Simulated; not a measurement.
# C4Pt2Rb4, r2SCAN: a self-consistent calculation at fixed positions

Program: an electronic-structure code (development build), plane waves with its own PAW datasets. The cell is strained, with displaced atoms. It was generated, and needn't be a real material.

## Input

Lengths are in Å, energies in eV and positions fractional. Keys for the starting density, mixing and convergence are left out.

```yaml
crystal:
  lattice:
    - [5.349589, 0.003277, 0.010805]
    - [-2.671957, 4.620867, 0.003364]
    - [0.021029, 0.0197, 10.34457]
  atoms:
    - { symbol: C, position: [0.979364, 0.007155, 0.19031] }
    - { symbol: C, position: [0.00244, 0.023378, 0.693041] }
    - { symbol: C, position: [0.994847, 0.983779, 0.312188] }
    - { symbol: C, position: [0.026318, 0.996465, 0.810146] }
    - { symbol: Pt, position: [0.004514, 0.019462, 0.995656] }
    - { symbol: Pt, position: [0.021978, 0.009268, 0.498377] }
    - { symbol: Rb, position: [0.333361, 0.652221, 0.14532] }
    - { symbol: Rb, position: [0.352487, 0.698691, 0.638403] }
    - { symbol: Rb, position: [0.674941, 0.347607, 0.357656] }
    - { symbol: Rb, position: [0.666089, 0.304424, 0.862652] }
kpoints:
  mp_grid: { grid: [4, 4, 2], shift: [0.5, 0.5, 0.5] }
magnetization:
  spin_polarized: false
scf:
  occupations: { method: fermi_dirac }
  lower_state_search: "off"
hamiltonian:
  pseudopotentials: { kind: paw }
  xc: r2scan
basis:
  ecutwfc: 500
```

## Result

- Free energy: -39193.4359 eV per cell, -3919.3436 eV per atom (its zero depends on the PAW datasets)
- Energy extrapolated to zero smearing: -39193.4359 eV per cell
- Valence electrons: 88
- k-points at the start of the run: 16
- Spin: not polarised

Electrons near each atom are the smooth valence density's integral over a sphere (radii in Å: C 1.06, Pt 1.40, Rb 1.40). The spheres may overlap, only waves up to 11 Å⁻¹ are summed, and the values aren't ionic charges.

| Atom | Electrons |
|---|---|
| C 1 | 4.29 |
| C 2 | 4.39 |
| C 3 | 4.37 |
| C 4 | 4.47 |
| Pt 5 | 17.33 |
| Pt 6 | 17.33 |
| Rb 7 | 7.48 |
| Rb 8 | 7.48 |
| Rb 9 | 7.48 |
| Rb 10 | 7.49 |

Long-wave Fourier components of the smooth valence density, as the integral over the cell of the density times exp(-iG·r), in electrons:

| h k l | d, Å | Re | Im |
|---|---|---|---|
| 0 0 1 | 10.345 | -0.07 | -0.05 |
| 0 0 2 | 5.172 | 15.2 | 1.38 |
| 1 0 0 | 4.633 | 29.3 | -1.93 |
| 1 -1 0 | 4.628 | 29.0 | 0.88 |
| 0 1 0 | 4.622 | 30.8 | -2.82 |
| 1 0 1 | 4.237 | 1.12 | 1.15 |
| 1 -1 1 | 4.227 | 0.17 | 1.77 |
| 0 1 1 | 4.226 | 0.47 | 0.50 |
| 1 -1 -1 | 4.222 | -0.43 | 3.89 |
| 1 0 -1 | 4.220 | -0.43 | 1.68 |
| 0 1 -1 | 4.214 | -0.66 | -4.73 |
| 1 0 2 | 3.460 | 2.50 | -0.17 |
| 0 1 2 | 3.453 | 34.9 | -1.33 |
| 1 -1 2 | 3.452 | 35.8 | 0.21 |

This state isn't known to be the ground state.
